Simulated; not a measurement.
# Si2S2Ni2, LDA +U with spin-orbit coupling: a self-consistent calculation at fixed positions

Program: an electronic-structure code (development build), plane waves with its own PAW datasets. The cell is a known structure type with other elements put in, at an estimated volume. It was generated, and needn't be a real material.

## Input

Lengths are in Å, energies in eV and positions fractional. Keys for the starting density, mixing and convergence are left out.

```yaml
crystal:
  lattice:
    - [3.37407996, 0.0, 0.0]
    - [0.0, 3.37407996, 0.0]
    - [0.0, 0.0, 7.67009257]
  atoms:
    - { symbol: Si, position: [0.0, 0.0, 0.0] }
    - { symbol: Si, position: [0.5, 0.5, 0.0] }
    - { symbol: S, position: [0.0, 0.5, 0.622] }
    - { symbol: S, position: [0.5, 0.0, 0.378] }
    - { symbol: Ni, position: [0.0, 0.5, 0.271], spin: 2, spin_axis: [0.0, 0.0, 1.0] }
    - { symbol: Ni, position: [0.5, 0.0, 0.729], spin: -2, spin_axis: [0.0, 0.0, 1.0] }
kpoints:
  mp_grid: { grid: [5, 5, 3], shift: [0.5, 0.5, 0.0] }
magnetization:
  noncollinear: true
  spin_orbit: true
scf:
  occupations: { method: fermi_dirac }
hamiltonian:
  pseudopotentials: { kind: paw_fr }
  xc: lda
  hubbard:
    projectors: all-electron-ortho-atomic
    sites: [{ species: Ni, l: d, u: 4.51, j: 0.48 }]
basis:
  ecutwfc: 420
```

## Result

- Free energy: -14498.8093 eV per cell, -2416.4682 eV per atom (its zero depends on the PAW datasets)
- Energy extrapolated to zero smearing: -14498.7456 eV per cell
- Valence electrons: 56
- k-points at the start of the run: 13
- Spin: spinor wavefunctions
- Total spin moment of the cell: about (0.0, 0.0, 0.0) μB

Electrons near each atom are the smooth valence density's integral over a sphere (radii in Å: Si 1.40, S 1.32, Ni 1.38). The spheres may overlap, only waves up to 11 Å⁻¹ are summed, and the values aren't ionic charges. The spin moments are the program's own, under a smooth weight round each atom that overlaps its neighbours', so an atom can show some of a neighbour's spin and they needn't add up to the total.

| Atom | Electrons | Spin moment (x, y, z), μB |
|---|---|---|
| Si 1 | 3.65 | 0.00, 0.00, 0.00 |
| Si 2 | 3.65 | 0.00, 0.00, 0.00 |
| S 3 | 5.17 | 0.00, 0.00, -0.07 |
| S 4 | 5.17 | 0.00, 0.00, 0.07 |
| Ni 5 | 17.54 | 0.00, 0.00, 0.61 |
| Ni 6 | 17.54 | 0.00, 0.00, -0.61 |

Eigenvalues of the Hubbard occupation matrices (spin and orbital together):

- Ni 5 3d: 0.36 0.91 0.91 0.91 0.93 0.94 0.94 0.96 0.97 0.98
- Ni 6 3d: 0.36 0.91 0.91 0.91 0.93 0.94 0.94 0.96 0.97 0.98

Long-wave Fourier components of the smooth valence density, as its integral over the cell times exp(-iG·r), in electrons:

| h k l | d, Å | Re | Im |
|---|---|---|---|
| 0 0 1 | 7.670 | -5.56 | 0.00 |
| 0 0 2 | 3.835 | -25.1 | 0.00 |
| 0 1 1 | 3.088 | 0.00 | 23.6 |
| 0 1 -1 | 3.088 | 0.00 | -23.6 |
| 1 0 1 | 3.088 | 0.00 | -23.6 |
| 1 0 -1 | 3.088 | 0.00 | 23.6 |
| 0 0 3 | 2.557 | 13.4 | 0.00 |
| 0 1 2 | 2.533 | 0.00 | -2.83 |
| 0 1 -2 | 2.533 | 0.00 | 2.83 |
| 1 0 2 | 2.533 | 0.00 | 2.83 |
| 1 0 -2 | 2.533 | 0.00 | -2.83 |
| 1 1 0 | 2.386 | -26.3 | 0.00 |
| 1 -1 0 | 2.386 | -26.3 | 0.00 |
| 1 1 1 | 2.278 | 5.44 | 0.00 |

This state isn't known to be the ground state.
